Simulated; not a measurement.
# F2Li2O2Pd, PBEsol +U: a self-consistent calculation at fixed positions

Program: an electronic-structure code (development build), plane waves with its own PAW datasets. The cell is a known structure type with other elements put in, at an estimated volume. It was generated, and needn't be a real material.

## Input

Lengths are in Å, energies in eV and positions fractional. Keys for the starting density, mixing and convergence are left out.

```yaml
crystal:
  lattice:
    - [0.0, 3.456502, 0.0]
    - [3.456502, 0.0, 0.0]
    - [1.728251, 1.728251, -5.863771]
  atoms:
    - { symbol: F, position: [0.75, 0.25, 0.5] }
    - { symbol: F, position: [0.25, 0.75, 0.5] }
    - { symbol: Li, position: [0.3652, 0.3652, 0.2696] }
    - { symbol: Li, position: [0.6348, 0.6348, 0.7304] }
    - { symbol: O, position: [0.5, 0.0, 0.0] }
    - { symbol: O, position: [0.0, 0.5, 0.0] }
    - { symbol: Pd, position: [0.0, 0.0, 0.0], spin: 1.0 }
kpoints:
  mp_grid: { grid: [5, 5, 3], shift: [0.0, 0.0, 0.0] }
magnetization:
  spin_polarized: true
scf:
  occupations: { method: fermi_dirac }
hamiltonian:
  pseudopotentials: { kind: paw }
  xc: pbesol
  hubbard:
    projectors: atomic
    sites: [{ species: Pd, l: d, u_eff: 2.89 }]
    double_counting: amf
basis:
  ecutwfc: 420
```

## Result

- Free energy: -10031.7672 eV per cell, -1433.1096 eV per atom (its zero depends on the PAW datasets)
- Energy extrapolated to zero smearing: -10031.7008 eV per cell
- Valence electrons: 50
- k-points at the start of the run: 24
- Spin: collinear
- Total spin moment of the cell: about 1.6 μB

Electrons near each atom are the smooth valence density's integral over a sphere (radii in Å: F 0.96, Li 1.40, O 0.95, Pd 1.40). The spheres may overlap, only waves up to 11 Å⁻¹ are summed, and the values aren't ionic charges. The spin moments are the program's own, from other spheres that don't overlap.

| Atom | Electrons | Spin moment, μB |
|---|---|---|
| F 1 | 6.59 | 0.24 |
| F 2 | 6.59 | 0.24 |
| Li 3 | 2.88 | 0.00 |
| Li 4 | 2.88 | 0.00 |
| O 5 | 5.99 | 0.24 |
| O 6 | 5.99 | 0.24 |
| Pd 7 | 19.65 | 0.46 |

Eigenvalues of the Hubbard occupation matrices (spin up; spin down):

- Pd 7 4d: 0.73 0.96 0.96 0.97 0.98; 0.73 0.85 0.89 0.89 0.97

Long-wave Fourier components of the smooth valence density, as its integral over the cell times exp(-iG·r), in electrons:

| h k l | d, Å | Re | Im |
|---|---|---|---|
| 0 0 1 | 5.864 | 12.7 | 0.00 |
| 0 1 0 | 3.316 | 9.71 | 0.00 |
| 0 1 1 | 3.316 | 9.71 | 0.00 |
| 1 0 0 | 3.316 | 9.71 | 0.00 |
| 1 0 1 | 3.316 | 9.71 | 0.00 |
| 0 0 2 | 2.932 | 27.2 | 0.00 |
| 0 1 2 | 2.589 | 12.8 | 0.00 |
| 0 1 -1 | 2.589 | 12.8 | 0.00 |
| 1 0 2 | 2.589 | 12.8 | 0.00 |
| 1 0 -1 | 2.589 | 12.8 | 0.00 |
| 1 1 1 | 2.444 | -4.28 | 0.00 |
| 1 -1 0 | 2.444 | -4.28 | 0.00 |
| 1 1 0 | 2.256 | 10.2 | 0.00 |
| 1 1 2 | 2.256 | 10.2 | 0.00 |

This state isn't known to be the ground state.
